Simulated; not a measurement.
# Sr2GaTaSn6, a composed functional: a self-consistent calculation at fixed positions

Program: an electronic-structure code (development build), plane waves with its own PAW datasets. The cell is a known structure type with other elements put in, then strained and with its atoms displaced. It was generated, and needn't be a real material.

## Input

Lengths are in Å, energies in eV and positions fractional. Keys for the starting density, mixing and convergence are left out.

```yaml
crystal:
  lattice:
    - [-0.012187, 7.229435, -0.035149]
    - [6.608624, -0.012187, -0.114757]
    - [3.379468, 3.63351, -5.014572]
  atoms:
    - { symbol: Sr, position: [0.74717, 0.239045, 0.511023] }
    - { symbol: Sr, position: [0.242477, 0.737698, 0.502845] }
    - { symbol: Ga, position: [0.995009, 0.9923, 0.000117] }
    - { symbol: Ta, position: [0.49662, 0.489411, 0.005973] }
    - { symbol: Sn, position: [0.260115, 0.252416, 0.493288] }
    - { symbol: Sn, position: [0.73551, 0.74027, 0.509748] }
    - { symbol: Sn, position: [0.229884, 0.272648, 0.001065] }
    - { symbol: Sn, position: [0.267485, 0.77422, 0.002523] }
    - { symbol: Sn, position: [0.773252, 0.737406, 0.998675] }
    - { symbol: Sn, position: [0.734821, 0.23006, 0.002689] }
kpoints:
  mp_grid: { grid: [3, 4, 4], shift: [0.0, 0.0, 0.0] }
magnetization:
  spin_polarized: false
scf:
  occupations: { method: tetrahedron }
  lower_state_search: "off"
hamiltonian:
  pseudopotentials: { kind: paw }
  xc: { exchange: r2scan, correlation: pbesol }
basis:
  ecutwfc: 500
```

## Result

- Free energy: -57156.2289 eV per cell, -5715.6229 eV per atom (its zero depends on the PAW datasets)
- Valence electrons: 130
- k-points at the start of the run: 26
- Spin: not polarised

Electrons near each atom are the smooth valence density's integral over a sphere (radii in Å: Sr 1.40, Ga 1.40, Ta 1.40, Sn 1.40). The spheres may overlap, only waves up to 11 Å⁻¹ are summed, and the values aren't ionic charges.

| Atom | Electrons |
|---|---|
| Sr 1 | 8.08 |
| Sr 2 | 8.08 |
| Ga 3 | 12.86 |
| Ta 4 | 12.13 |
| Sn 5 | 12.60 |
| Sn 6 | 12.56 |
| Sn 7 | 12.57 |
| Sn 8 | 12.55 |
| Sn 9 | 12.56 |
| Sn 10 | 12.58 |

Long-wave Fourier components of the smooth valence density, as its integral over the cell times exp(-iG·r), in electrons:

| h k l | d, Å | Re | Im |
|---|---|---|---|
| 1 0 1 | 5.861 | 1.42 | 0.57 |
| 1 0 0 | 5.806 | 0.03 | 0.10 |
| 0 1 1 | 5.578 | 1.52 | 0.23 |
| 0 1 0 | 5.407 | 0.70 | -0.13 |
| 0 0 1 | 4.937 | 29.4 | 0.10 |
| 1 -1 0 | 4.886 | 28.6 | 0.06 |
| 1 1 1 | 4.867 | 28.6 | 1.20 |
| 2 0 1 | 3.615 | 11.5 | 2.17 |
| 1 1 2 | 3.522 | 9.56 | 0.53 |
| 1 -1 -1 | 3.505 | 9.57 | -0.24 |
| 1 -1 1 | 3.442 | 9.28 | -0.79 |
| 1 1 0 | 3.413 | 9.26 | 2.31 |
| 0 2 1 | 3.303 | 10.4 | 5.14 |
| 2 1 2 | 3.037 | -3.30 | 1.31 |

This state isn't known to be the ground state.
